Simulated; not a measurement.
# S4Al2Cu2, r2SCAN: a self-consistent calculation at fixed positions

Program: an electronic-structure code (development build), plane waves with its own PAW datasets. The cell matches entry 1542201 of the Crystallography Open Database, at 0.967 times its volume per atom.

## Input

Lengths are in Å, energies in eV and positions fractional. Keys for the starting density, mixing and convergence are left out.

```yaml
crystal:
  lattice:
    - [-2.62624627, 2.62624627, 5.15163519]
    - [2.62624627, -2.62624627, 5.15163519]
    - [2.62624627, 2.62624627, -5.15163519]
  atoms:
    - { symbol: S, position: [0.375, 0.395, 0.52] }
    - { symbol: S, position: [0.605, 0.125, 0.98] }
    - { symbol: S, position: [0.875, 0.855, 0.48] }
    - { symbol: S, position: [0.145, 0.625, 0.02] }
    - { symbol: Al, position: [0.5, 0.5, 0.0] }
    - { symbol: Al, position: [0.25, 0.75, 0.5] }
    - { symbol: Cu, position: [0.0, 0.0, 0.0] }
    - { symbol: Cu, position: [0.75, 0.25, 0.5] }
kpoints:
  mp_grid: { grid: [4, 4, 5], shift: [0.0, 0.0, 0.0] }
magnetization:
  spin_polarized: true
scf:
  occupations: { method: fermi_dirac }
hamiltonian:
  pseudopotentials: { kind: paw }
  xc: r2scan
basis:
  ecutwfc: 500
```

## Result

- Free energy: -17974.1284 eV per cell, -2246.7661 eV per atom (its zero depends on the PAW datasets)
- Energy extrapolated to zero smearing: -17974.1284 eV per cell
- Valence electrons: 68
- k-points at the start of the run: 27
- Spin: collinear, with every site's spin moment under 0.01 μB

Electrons near each atom are the smooth valence density's integral over a sphere (radii in Å: S 1.32, Al 1.40, Cu 1.40). The spheres may overlap, only waves up to 11 Å⁻¹ are summed, and the values aren't ionic charges.

| Atom | Electrons |
|---|---|
| S 1 | 5.65 |
| S 2 | 5.65 |
| S 3 | 5.65 |
| S 4 | 5.65 |
| Al 5 | 2.76 |
| Al 6 | 2.76 |
| Cu 7 | 18.71 |
| Cu 8 | 18.71 |

Long-wave Fourier components of the smooth valence density, as its integral over the cell times exp(-iG·r), in electrons:

| h k l | d, Å | Re | Im |
|---|---|---|---|
| 0 1 0 | 4.679 | 14.7 | -14.7 |
| 0 1 -1 | 4.679 | 14.7 | 14.7 |
| 1 0 0 | 4.679 | 14.7 | 14.7 |
| 1 0 -1 | 4.679 | 14.7 | -14.7 |
| 0 2 -1 | 3.013 | 30.2 | -10.7 |
| 1 1 0 | 3.013 | 30.2 | 10.7 |
| 1 1 -2 | 3.013 | 30.2 | 10.7 |
| 2 0 -1 | 3.013 | 30.2 | -10.7 |
| 1 2 -2 | 2.874 | 14.5 | -14.5 |
| 1 2 -1 | 2.874 | 14.5 | 14.5 |
| 2 1 -2 | 2.874 | 14.5 | 14.5 |
| 2 1 -1 | 2.874 | 14.5 | -14.5 |
| 1 -1 1 | 2.626 | 19.8 | 0.00 |
| 1 -1 -1 | 2.626 | 19.8 | 0.00 |

This state isn't known to be the ground state.
